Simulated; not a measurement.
# Ti2B4Sc3RuC4, a composed functional: a self-consistent calculation at fixed positions

Program: an electronic-structure code (development build), plane waves with its own PAW datasets. The cell is a stack of two films. It was generated, and needn't be a real material.

## Input

Lengths are in Å, energies in eV and positions fractional. Keys for the starting density, mixing and convergence are left out.

```yaml
crystal:
  lattice:
    - [4.637708, 0.014241, -0.126924]
    - [0.548067, 3.14214, 0.020535]
    - [-0.319773, 0.128727, 11.543295]
  atoms:
    - { symbol: Ti, position: [0.789132, 0.744092, 0.086745] }
    - { symbol: Ti, position: [0.184495, 0.053077, 0.248299] }
    - { symbol: B, position: [0.220042, 0.014486, 0.056459] }
    - { symbol: B, position: [0.610539, 0.327941, 0.218677] }
    - { symbol: B, position: [0.347303, 0.46962, 0.11172] }
    - { symbol: B, position: [0.748411, 0.76361, 0.278989] }
    - { symbol: Sc, position: [0.648035, 0.694506, 0.777863] }
    - { symbol: Sc, position: [0.158039, 0.683006, 0.548141] }
    - { symbol: Sc, position: [0.650433, 0.180827, 0.406719] }
    - { symbol: Ru, position: [0.14888, 0.180719, 0.775884] }
    - { symbol: C, position: [0.816699, 0.194362, 0.931242] }
    - { symbol: C, position: [0.495715, 0.188171, 0.933651] }
    - { symbol: C, position: [0.507827, 0.182747, 0.624489] }
    - { symbol: C, position: [0.822374, 0.175028, 0.621155] }
kpoints:
  mp_grid: { grid: [4, 6, 2], shift: [0.5, 0.5, 0.0] }
magnetization:
  spin_polarized: false
scf:
  occupations: { method: fermi_dirac }
  lower_state_search: "off"
hamiltonian:
  pseudopotentials: { kind: paw }
  xc: { exchange: { rpbe: 0.58, rpw86: 0.42 }, correlation: pbe }
basis:
  ecutwfc: 420
```

## Result

- Free energy: -19005.7054 eV per cell, -1357.5504 eV per atom (its zero depends on the PAW datasets)
- Energy extrapolated to zero smearing: -19005.6117 eV per cell
- Valence electrons: 101
- k-points at the start of the run: 24
- Spin: not polarised

Electrons near each atom are the smooth valence density's integral over a sphere (radii in Å: Ti 1.40, B 1.15, Sc 1.40, Ru 1.40, C 1.06). The spheres may overlap, only waves up to 11 Å⁻¹ are summed, and the values aren't ionic charges.

| Atom | Electrons |
|---|---|
| Ti 1 | 11.15 |
| Ti 2 | 11.06 |
| B 3 | 2.88 |
| B 4 | 3.35 |
| B 5 | 3.24 |
| B 6 | 3.21 |
| Sc 7 | 9.88 |
| Sc 8 | 9.71 |
| Sc 9 | 10.03 |
| Ru 10 | 15.08 |
| C 11 | 3.88 |
| C 12 | 3.81 |
| C 13 | 4.01 |
| C 14 | 4.00 |

Long-wave Fourier components of the smooth valence density, as its integral over the cell times exp(-iG·r), in electrons:

| h k l | d, Å | Re | Im |
|---|---|---|---|
| 0 0 1 | 11.528 | 1.90 | 5.49 |
| 0 0 2 | 5.764 | -13.8 | -4.24 |
| 1 0 0 | 4.561 | 2.17 | 2.21 |
| 1 0 -1 | 4.328 | -3.04 | 3.18 |
| 1 0 1 | 4.159 | 4.53 | 6.89 |
| 0 0 3 | 3.843 | -7.86 | -8.58 |
| 1 0 -2 | 3.682 | 0.57 | 15.0 |
| 1 0 2 | 3.479 | -5.59 | 3.18 |
| 0 1 0 | 3.140 | 12.2 | -7.01 |
| 0 1 1 | 3.047 | 4.35 | -0.58 |
| 1 0 -3 | 3.026 | -16.9 | 4.36 |
| 0 1 -1 | 3.012 | -3.53 | 7.72 |
| 0 0 4 | 2.882 | 8.41 | -13.9 |
| 1 0 3 | 2.858 | 8.37 | 10.1 |

This state isn't known to be the ground state.
